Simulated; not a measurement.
# Mg4Pt2Si2, a composed functional: a self-consistent calculation at fixed positions

Program: an electronic-structure code (development build), plane waves with its own PAW datasets. The cell is strained, with displaced atoms. It was generated, and needn't be a real material.

## Input

Lengths are in Å, energies in eV and positions fractional. Keys for the starting density, mixing and convergence are left out.

```yaml
crystal:
  lattice:
    - [2.145578, 3.760324, -0.009658]
    - [-2.174135, 3.776811, -0.014749]
    - [0.010222, -0.028296, 8.696918]
  atoms:
    - { symbol: Mg, position: [0.386896, 0.317851, 0.578257] }
    - { symbol: Mg, position: [0.696696, 0.677644, 0.077701] }
    - { symbol: Mg, position: [0.316654, 0.340126, 0.91943] }
    - { symbol: Mg, position: [0.703411, 0.672413, 0.419273] }
    - { symbol: Pt, position: [0.336898, 0.323287, 0.244668] }
    - { symbol: Pt, position: [0.683047, 0.671653, 0.746922] }
    - { symbol: Si, position: [0.039658, 0.003037, 0.264857] }
    - { symbol: Si, position: [0.988391, 0.028672, 0.747054] }
kpoints:
  mp_grid: { grid: [3, 3, 1], shift: [0, 0, 0] }
magnetization:
  spin_polarized: false
scf:
  occupations: { method: fermi_dirac, width: 0.0495 }
hamiltonian:
  pseudopotentials: { kind: paw }
  xc:
    exchange: hjs_pbesol
    correlation: pbesol
    exx: { coeff: 0.26, omega: 0.171 }
basis:
  ecutwfc: 420
```

## Result

The hybrid ran on the mesh above. Its free energy and density were then corrected to a 5×5×2 mesh, by adding the change that a PBEsol run showed between the two meshes.

- Free energy: -33768.7932 eV per cell, -4221.0992 eV per atom (its zero depends on the PAW datasets)
- Valence electrons: 84
- k-points at the start of the run: 5
- Spin: not polarised

Electrons near each atom are the smooth valence density's integral over a sphere (radii in Å: Mg 1.40, Pt 1.40, Si 1.40). The spheres may overlap, only waves up to 11 Å⁻¹ are summed, and the values aren't ionic charges.

| Atom | Electrons |
|---|---|
| Mg 1 | 9.04 |
| Mg 2 | 9.02 |
| Mg 3 | 9.04 |
| Mg 4 | 9.05 |
| Pt 5 | 17.21 |
| Pt 6 | 17.19 |
| Si 7 | 3.40 |
| Si 8 | 3.39 |

Long-wave Fourier components of the smooth valence density, as the integral over the cell of the density times exp(-iG·r), in electrons:

| h k l | d, Å | Re | Im |
|---|---|---|---|
| 0 0 1 | 8.697 | -0.12 | 0.04 |
| 0 0 2 | 4.348 | -14.7 | -0.89 |
| 1 1 0 | 3.768 | -29.0 | 2.99 |
| 0 1 0 | 3.760 | -22.9 | -0.33 |
| 1 0 0 | 3.736 | -22.4 | 3.06 |
| 1 1 -1 | 3.466 | -10.3 | -1.59 |
| 0 1 -1 | 3.458 | 7.98 | 0.61 |
| 1 1 1 | 3.450 | 6.19 | 0.83 |
| 0 1 1 | 3.445 | -9.69 | -0.48 |
| 1 0 -1 | 3.434 | 11.4 | -1.68 |
| 1 0 1 | 3.431 | -7.83 | -2.82 |
| 0 0 3 | 2.899 | -0.04 | -0.07 |
| 1 1 -2 | 2.857 | 0.72 | 2.25 |
| 0 1 -2 | 2.852 | 1.45 | 0.82 |

This state isn't known to be the ground state.
